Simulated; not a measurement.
# Ba2CuWO6, PBE0: a self-consistent calculation at fixed positions

Program: an electronic-structure code (development build), plane waves with its own PAW datasets. The cell is strained, with displaced atoms. It was generated, and needn't be a real material.

## Input

Lengths are in Å, energies in eV and positions fractional. Keys for the starting density, mixing and convergence are left out.

```yaml
crystal:
  lattice:
    - [-0.06365, 5.600507, -0.014313]
    - [5.586066, -0.06365, -0.013337]
    - [2.771558, 2.779536, -4.421472]
  atoms:
    - { symbol: Ba, position: [0.739882, 0.277282, 0.481228] }
    - { symbol: Ba, position: [0.218285, 0.76047, 0.506328] }
    - { symbol: Cu, position: [0.989522, 0.012572, 0.997034] }
    - { symbol: W, position: [0.495045, 0.525834, 0.962645] }
    - { symbol: O, position: [0.234843, 0.248955, 0.013743] }
    - { symbol: O, position: [0.270826, 0.782256, 0.003165] }
    - { symbol: O, position: [0.759365, 0.734827, 0.02105] }
    - { symbol: O, position: [0.714502, 0.231418, 0.023333] }
    - { symbol: O, position: [0.26439, 0.262593, 0.466361] }
    - { symbol: O, position: [0.726915, 0.714096, 0.57382] }
kpoints:
  mp_grid: { grid: [2, 2, 3], shift: [0, 0, 0] }
magnetization:
  spin_polarized: false
scf:
  occupations: { method: fermi_dirac, width: 0.0404 }
hamiltonian:
  pseudopotentials: { kind: paw }
  xc: pbe0
basis:
  ecutwfc: 420
```

## Result

The hybrid ran on the mesh above. Its free energy and density were then corrected to a 4×4×4 mesh, by adding the change that a PBE run showed between the two meshes.

- Free energy: -32323.3075 eV per cell, -3232.3308 eV per atom (its zero depends on the PAW datasets)
- Valence electrons: 89
- k-points at the start of the run: 8
- Spin: not polarised

Electrons near each atom are the smooth valence density's integral over a sphere (radii in Å: Ba 1.40, Cu 1.40, W 1.40, O 0.95). The spheres may overlap, only waves up to 11 Å⁻¹ are summed, and the values aren't ionic charges.

| Atom | Electrons |
|---|---|
| Ba 1 | 7.38 |
| Ba 2 | 7.38 |
| Cu 3 | 18.93 |
| W 4 | 13.24 |
| O 5 | 5.75 |
| O 6 | 5.72 |
| O 7 | 5.69 |
| O 8 | 5.68 |
| O 9 | 5.65 |
| O 10 | 5.90 |

Long-wave Fourier components of the smooth valence density, as its integral over the cell times exp(-iG·r), in electrons:

| h k l | d, Å | Re | Im |
|---|---|---|---|
| 1 0 1 | 4.737 | 4.49 | -0.73 |
| 0 1 1 | 4.728 | 5.08 | -1.52 |
| 1 0 0 | 4.715 | 5.03 | 0.71 |
| 0 1 0 | 4.707 | 5.63 | -0.02 |
| 0 0 1 | 4.408 | 25.6 | 1.29 |
| 1 -1 0 | 4.000 | 25.0 | -0.28 |
| 1 1 1 | 3.910 | 24.6 | -0.13 |
| 1 -1 1 | 2.962 | 18.4 | 7.27 |
| 1 -1 -1 | 2.962 | 19.2 | 1.39 |
| 1 1 2 | 2.935 | 19.0 | 4.41 |
| 1 1 0 | 2.915 | 18.4 | -2.42 |
| 2 0 1 | 2.800 | 17.7 | 5.76 |
| 0 2 1 | 2.792 | 18.0 | -2.06 |
| 1 0 2 | 2.607 | 12.6 | -2.80 |

This state isn't known to be the ground state.
